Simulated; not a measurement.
# RhCl2Ca2O2, revPBE: a self-consistent calculation at fixed positions

Program: an electronic-structure code (development build), plane waves with its own PAW datasets. The cell is a known structure type with other elements put in, at an estimated volume. It was generated, and needn't be a real material.

## Input

Lengths are in Å, energies in eV and positions fractional. Keys for the starting density, mixing and convergence are left out.

```yaml
crystal:
  lattice:
    - [0.0, 3.81903162, 0.0]
    - [3.81903162, 0.0, 0.0]
    - [1.90951581, 1.90951581, -7.42089708]
  atoms:
    - { symbol: Rh, position: [0.5, 0.5, 0.0] }
    - { symbol: Cl, position: [0.31738, 0.31738, 0.36524] }
    - { symbol: Cl, position: [0.68262, 0.68262, 0.63476] }
    - { symbol: Ca, position: [0.10434, 0.10434, 0.79132] }
    - { symbol: Ca, position: [0.89566, 0.89566, 0.20868] }
    - { symbol: O, position: [0.5, 0.0, 0.0] }
    - { symbol: O, position: [0.0, 0.5, 0.0] }
kpoints:
  mp_grid: { grid: [5, 5, 3], shift: [0.5, 0.5, 0.5] }
magnetization:
  spin_polarized: false
scf:
  occupations: { method: fermi_dirac }
  lower_state_search: "off"
hamiltonian:
  pseudopotentials: { kind: paw }
  xc: revpbe
basis:
  ecutwfc: 420
```

## Result

- Free energy: -13356.5757 eV per cell, -1908.0822 eV per atom (its zero depends on the PAW datasets)
- Energy extrapolated to zero smearing: -13356.5077 eV per cell
- Valence electrons: 63
- k-points at the start of the run: 24
- Spin: not polarised

Electrons near each atom are the smooth valence density's integral over a sphere (radii in Å: Rh 1.40, Cl 1.28, Ca 1.40, O 0.95). The spheres may overlap, only waves up to 11 Å⁻¹ are summed, and the values aren't ionic charges.

| Atom | Electrons |
|---|---|
| Rh 1 | 17.23 |
| Cl 2 | 6.30 |
| Cl 3 | 6.30 |
| Ca 4 | 8.52 |
| Ca 5 | 8.52 |
| O 6 | 5.84 |
| O 7 | 5.84 |

Long-wave Fourier components of the smooth valence density, as its integral over the cell times exp(-iG·r), in electrons:

| h k l | d, Å | Re | Im |
|---|---|---|---|
| 0 0 1 | 7.421 | 23.3 | 0.00 |
| 0 0 2 | 3.710 | 9.88 | 0.00 |
| 0 1 0 | 3.699 | -5.69 | 0.00 |
| 0 1 1 | 3.699 | -5.69 | 0.00 |
| 1 0 0 | 3.699 | -5.69 | 0.00 |
| 1 0 1 | 3.699 | -5.69 | 0.00 |
| 0 1 2 | 3.023 | -8.17 | 0.00 |
| 0 1 -1 | 3.023 | -8.17 | 0.00 |
| 1 0 2 | 3.023 | -8.17 | 0.00 |
| 1 0 -1 | 3.023 | -8.17 | 0.00 |
| 1 1 1 | 2.700 | 17.7 | 0.00 |
| 1 -1 0 | 2.700 | 17.7 | 0.00 |
| 1 1 0 | 2.538 | 0.22 | 0.00 |
| 1 1 2 | 2.538 | 0.22 | 0.00 |

This state isn't known to be the ground state.
